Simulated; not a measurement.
# Cs2Cl5CSn, PBE: a self-consistent calculation at fixed positions

Program: an electronic-structure code (development build), plane waves with its own PAW datasets. The cell is a crystal's, with a point defect. It was generated, and needn't be a real material.

## Input

Lengths are in Å, energies in eV and positions fractional. Keys for the starting density, mixing and convergence are left out.

```yaml
crystal:
  lattice:
    - [0.138655, 5.002859, 5.06141]
    - [5.133313, -0.097267, 5.297332]
    - [5.03643, 5.141898, -0.000384]
  atoms:
    - { symbol: Cs, position: [0.215803, 0.267603, 0.25123] }
    - { symbol: Cs, position: [0.721798, 0.819553, 0.699725] }
    - { symbol: Cl, position: [0.804942, 0.211205, 0.221333] }
    - { symbol: Cl, position: [0.277646, 0.803441, 0.201867] }
    - { symbol: Cl, position: [0.223552, 0.774689, 0.742478] }
    - { symbol: Cl, position: [0.723204, 0.262017, 0.796292] }
    - { symbol: Cl, position: [0.239479, 0.28577, 0.748286] }
    - { symbol: C, position: [0.744664, 0.778005, 0.253069] }
    - { symbol: Sn, position: [0.954232, 0.035132, 0.02403] }
kpoints:
  mp_grid: { grid: [3, 3, 3], shift: [0.0, 0.5, 0.5] }
magnetization:
  spin_polarized: false
scf:
  occupations: { method: fermi_dirac }
  lower_state_search: "off"
hamiltonian:
  pseudopotentials: { kind: paw }
  xc: pbe
basis:
  ecutwfc: 420
```

## Result

- Free energy: -23015.4234 eV per cell, -2557.2693 eV per atom (its zero depends on the PAW datasets)
- Energy extrapolated to zero smearing: -23015.3281 eV per cell
- Valence electrons: 71
- k-points at the start of the run: 14
- Spin: not polarised

Electrons near each atom are the smooth valence density's integral over a sphere (radii in Å: Cs 1.40, Cl 1.28, C 1.06, Sn 1.40). The spheres may overlap, only waves up to 11 Å⁻¹ are summed, and the values aren't ionic charges.

| Atom | Electrons |
|---|---|
| Cs 1 | 6.69 |
| Cs 2 | 6.70 |
| Cl 3 | 6.74 |
| Cl 4 | 6.20 |
| Cl 5 | 6.14 |
| Cl 6 | 6.26 |
| Cl 7 | 6.19 |
| C 8 | 3.05 |
| Sn 9 | 12.85 |

Long-wave Fourier components of the smooth valence density, as its integral over the cell times exp(-iG·r), in electrons:

| h k l | d, Å | Re | Im |
|---|---|---|---|
| 0 1 0 | 6.055 | 16.6 | -5.66 |
| 1 1 1 | 5.909 | 11.1 | -3.45 |
| 0 0 1 | 5.904 | 13.5 | 0.68 |
| 1 0 0 | 5.697 | 12.5 | 0.36 |
| 1 1 0 | 5.171 | 12.3 | 0.27 |
| 1 0 1 | 5.117 | 8.71 | -1.77 |
| 0 1 1 | 5.011 | 7.58 | -8.24 |
| 0 1 -1 | 3.724 | 10.6 | -1.48 |
| 1 2 1 | 3.685 | 9.79 | -6.46 |
| 1 1 2 | 3.598 | 7.04 | -1.33 |
| 1 -1 0 | 3.563 | 5.72 | 9.16 |
| 2 1 1 | 3.556 | 9.72 | 6.31 |
| 1 0 -1 | 3.518 | 8.77 | 5.38 |
| 1 2 0 | 3.186 | 11.1 | -0.21 |

This state isn't known to be the ground state.
